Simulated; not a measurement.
# Rb2Be2F12, PBE: a self-consistent calculation at fixed positions

Program: an electronic-structure code (development build), plane waves with its own PAW datasets. The cell is a known structure type with other elements put in, at an estimated volume. It was generated, and needn't be a real material.

## Input

Lengths are in Å, energies in eV and positions fractional. Keys for the starting density, mixing and convergence are left out.

```yaml
crystal:
  lattice:
    - [3.90537, 5.83503, 0.0]
    - [3.90537, -5.83503, 0.0]
    - [0.0, 0.0, -5.687808]
  atoms:
    - { symbol: Rb, position: [0.25, 0.75, 0.5468] }
    - { symbol: Rb, position: [0.75, 0.25, 0.4532] }
    - { symbol: Be, position: [0.5, 0.0, 0.0] }
    - { symbol: Be, position: [0.0, 0.5, 0.0] }
    - { symbol: F, position: [0.4294, 0.5706, 0.8541] }
    - { symbol: F, position: [0.0706, 0.9294, 0.8541] }
    - { symbol: F, position: [0.5706, 0.4294, 0.1459] }
    - { symbol: F, position: [0.9294, 0.0706, 0.1459] }
    - { symbol: F, position: [0.6855, 0.9263, 0.7524] }
    - { symbol: F, position: [0.8145, 0.5737, 0.7524] }
    - { symbol: F, position: [0.9263, 0.6855, 0.2476] }
    - { symbol: F, position: [0.5737, 0.8145, 0.2476] }
    - { symbol: F, position: [0.3145, 0.0737, 0.2476] }
    - { symbol: F, position: [0.1855, 0.4263, 0.2476] }
    - { symbol: F, position: [0.0737, 0.3145, 0.7524] }
    - { symbol: F, position: [0.4263, 0.1855, 0.7524] }
kpoints:
  mp_grid: { grid: [3, 3, 3], shift: [0.5, 0.5, 0.5] }
magnetization:
  spin_polarized: false
scf:
  occupations: { method: fermi_dirac }
  lower_state_search: "off"
hamiltonian:
  pseudopotentials: { kind: paw }
  xc: pbe
basis:
  ecutwfc: 420
```

## Result

- Free energy: -16401.5890 eV per cell, -1025.0993 eV per atom (its zero depends on the PAW datasets)
- Energy extrapolated to zero smearing: -16401.0759 eV per cell
- Valence electrons: 106
- k-points at the start of the run: 8
- Spin: not polarised

Electrons near each atom are the smooth valence density's integral over a sphere (radii in Å: Rb 1.40, Be 1.31, F 0.96). The spheres may overlap, only waves up to 11 Å⁻¹ are summed, and the values aren't ionic charges.

| Atom | Electrons |
|---|---|
| Rb 1 | 7.49 |
| Rb 2 | 7.49 |
| Be 3 | 1.03 |
| Be 4 | 1.03 |
| F 5 | 6.35 |
| F 6 | 6.35 |
| F 7 | 6.35 |
| F 8 | 6.35 |
| F 9 | 6.48 |
| F 10 | 6.48 |
| F 11 | 6.48 |
| F 12 | 6.48 |
| F 13 | 6.48 |
| F 14 | 6.48 |
| F 15 | 6.48 |
| F 16 | 6.48 |

Long-wave Fourier components of the smooth valence density, as its integral over the cell times exp(-iG·r), in electrons:

| h k l | d, Å | Re | Im |
|---|---|---|---|
| 1 -1 0 | 5.835 | 3.83 | 0.00 |
| 0 0 1 | 5.688 | 5.37 | 0.00 |
| 1 -1 1 | 4.073 | 19.1 | 0.00 |
| 1 -1 -1 | 4.073 | 19.1 | 0.00 |
| 1 1 0 | 3.905 | -3.44 | 0.00 |
| 0 2 0 | 3.245 | 3.73 | 0.00 |
| 2 0 0 | 3.245 | 3.73 | 0.00 |
| 1 1 1 | 3.220 | 3.43 | 0.00 |
| 1 1 -1 | 3.220 | 3.43 | 0.00 |
| 1 -2 1 | 2.970 | 2.69 | 0.00 |
| 1 -2 -1 | 2.970 | -2.69 | 0.00 |
| 2 -1 1 | 2.970 | 2.69 | 0.00 |
| 2 -1 -1 | 2.970 | -2.69 | 0.00 |
| 2 -2 0 | 2.917 | -38.3 | 0.00 |

This state isn't known to be the ground state.
